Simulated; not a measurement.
# NH, HSE06: a self-consistent calculation at fixed positions

Program: an electronic-structure code (development build), plane waves with its own PAW datasets. The system is an isolated atom, molecule or cluster in a periodic box.

## Input

Lengths are in Å, energies in eV and positions fractional. Keys for the starting density, mixing and convergence are left out.

```yaml
crystal:
  lattice:
    - [11.182979, 0.0, 0.0]
    - [0.0, 11.662822, 0.0]
    - [0.0, 0.0, 11.487764]
  atoms:
    - { symbol: "N", position: [0.526686318, 0.527155029, 0.524816764], spin: 2.0 }
    - { symbol: H, position: [0.473313682, 0.472844971, 0.475183236] }
kpoints:
  mp_grid: { grid: [1, 1, 1], shift: [0, 0, 0] }
magnetization:
  spin_polarized: true
scf:
  occupations: { method: fermi_dirac }
hamiltonian:
  pseudopotentials: { kind: paw }
  xc: hse06
basis:
  ecutwfc: 420
```

## Result

- Free energy: -396.2724 eV per cell, -198.1362 eV per atom (its zero depends on the PAW datasets)
- Valence electrons: 6
- k-points at the start of the run: 1
- Spin: collinear
- Total spin moment of the cell: about 2.0 μB

Electrons near each atom are the smooth valence density's integral over a sphere (radii in Å: N 1.02, H 0.66). The spheres may overlap, only waves up to 11 Å⁻¹ are summed, and the values aren't ionic charges. The spin moments are the program's own, from other spheres that don't overlap.

| Atom | Electrons | Spin moment, μB |
|---|---|---|
| N 1 | 4.49 | 0.52 |
| H 2 | 0.94 | -0.01 |

Long-wave Fourier components of the smooth valence density, as its integral over the cell times exp(-iG·r), in electrons:

| h k l | d, Å | Re | Im |
|---|---|---|---|
| 0 1 0 | 11.663 | -5.72 | 0.76 |
| 0 0 1 | 11.488 | -5.73 | 0.69 |
| 1 0 0 | 11.183 | -5.71 | 0.74 |
| 0 1 1 | 8.184 | 5.30 | -1.37 |
| 0 1 -1 | 8.184 | 5.63 | -0.06 |
| 1 1 0 | 8.072 | 5.27 | -1.42 |
| 1 -1 0 | 8.072 | 5.62 | 0.01 |
| 1 0 1 | 8.013 | 5.30 | -1.36 |
| 1 0 -1 | 8.013 | 5.61 | -0.05 |
| 1 1 1 | 6.604 | -4.74 | 1.94 |
| 1 1 -1 | 6.604 | -5.34 | 0.75 |
| 1 -1 1 | 6.604 | -5.38 | 0.63 |
| 1 -1 -1 | 6.604 | -5.37 | -0.66 |
| 0 2 0 | 5.831 | 4.97 | -1.34 |

This state isn't known to be the ground state.
